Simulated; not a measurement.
# S4Sc2Sm2, PBE: a self-consistent calculation at fixed positions

Program: an electronic-structure code (development build), plane waves with its own PAW datasets. The cell is a known structure type with other elements put in, then strained and with its atoms displaced. It was generated, and needn't be a real material.

## Input

Lengths are in Å, energies in eV and positions fractional. Keys for the starting density, mixing and convergence are left out.

```yaml
crystal:
  lattice:
    - [1.710807, 3.065684, -0.060828]
    - [-1.884381, 3.165897, -0.033227]
    - [-0.119062, -0.234247, 15.641344]
  atoms:
    - { symbol: S, position: [0.366814, 0.287663, 0.142427] }
    - { symbol: S, position: [0.662403, 0.678833, 0.643216] }
    - { symbol: S, position: [0.366322, 0.350231, 0.362656] }
    - { symbol: S, position: [0.659048, 0.646423, 0.873495] }
    - { symbol: Sc, position: [0.020909, 0.97592, 0.243021] }
    - { symbol: Sc, position: [0.023607, 0.995495, 0.749977] }
    - { symbol: Sm, position: [0.984119, 0.027182, 0.995924] }
    - { symbol: Sm, position: [0.973734, 0.01192, 0.492523] }
kpoints:
  mp_grid: { grid: [6, 6, 2], shift: [0.0, 0.0, 0.5] }
magnetization:
  spin_polarized: false
scf:
  occupations: { method: fermi_dirac }
  lower_state_search: "off"
hamiltonian:
  pseudopotentials: { kind: paw }
  xc: pbe
basis:
  ecutwfc: 420
```

## Result

- Free energy: -24373.3807 eV per cell, -3046.6726 eV per atom (its zero depends on the PAW datasets)
- Energy extrapolated to zero smearing: -24372.5575 eV per cell
- Valence electrons: 78
- k-points at the start of the run: 36
- Spin: not polarised

Electrons near each atom are the smooth valence density's integral over a sphere (radii in Å: S 1.32, Sc 1.40, Sm 1.40). The spheres may overlap, only waves up to 11 Å⁻¹ are summed, and the values aren't ionic charges.

| Atom | Electrons |
|---|---|
| S 1 | 5.41 |
| S 2 | 5.35 |
| S 3 | 5.38 |
| S 4 | 5.40 |
| Sc 5 | 9.53 |
| Sc 6 | 9.46 |
| Sm 7 | 13.77 |
| Sm 8 | 13.74 |

Long-wave Fourier components of the smooth valence density, as its integral over the cell times exp(-iG·r), in electrons:

| h k l | d, Å | Re | Im |
|---|---|---|---|
| 0 0 1 | 15.634 | 0.79 | -0.57 |
| 0 0 2 | 7.817 | 5.46 | 1.42 |
| 0 0 3 | 5.212 | -0.41 | -0.17 |
| 0 0 4 | 3.909 | 22.0 | 6.57 |
| 0 1 0 | 3.188 | 26.0 | -1.32 |
| 0 0 5 | 3.127 | 0.67 | -0.29 |
| 0 1 -1 | 3.125 | 7.20 | -0.54 |
| 0 1 1 | 3.123 | -6.33 | -1.61 |
| 1 1 0 | 3.111 | 26.2 | -0.40 |
| 1 1 -1 | 3.069 | -8.52 | -1.71 |
| 1 0 0 | 3.037 | 23.5 | 1.10 |
| 1 1 1 | 3.034 | 8.31 | -2.53 |
| 1 0 -1 | 2.998 | 6.48 | -0.82 |
| 1 0 1 | 2.965 | -5.84 | 0.03 |

This state isn't known to be the ground state.
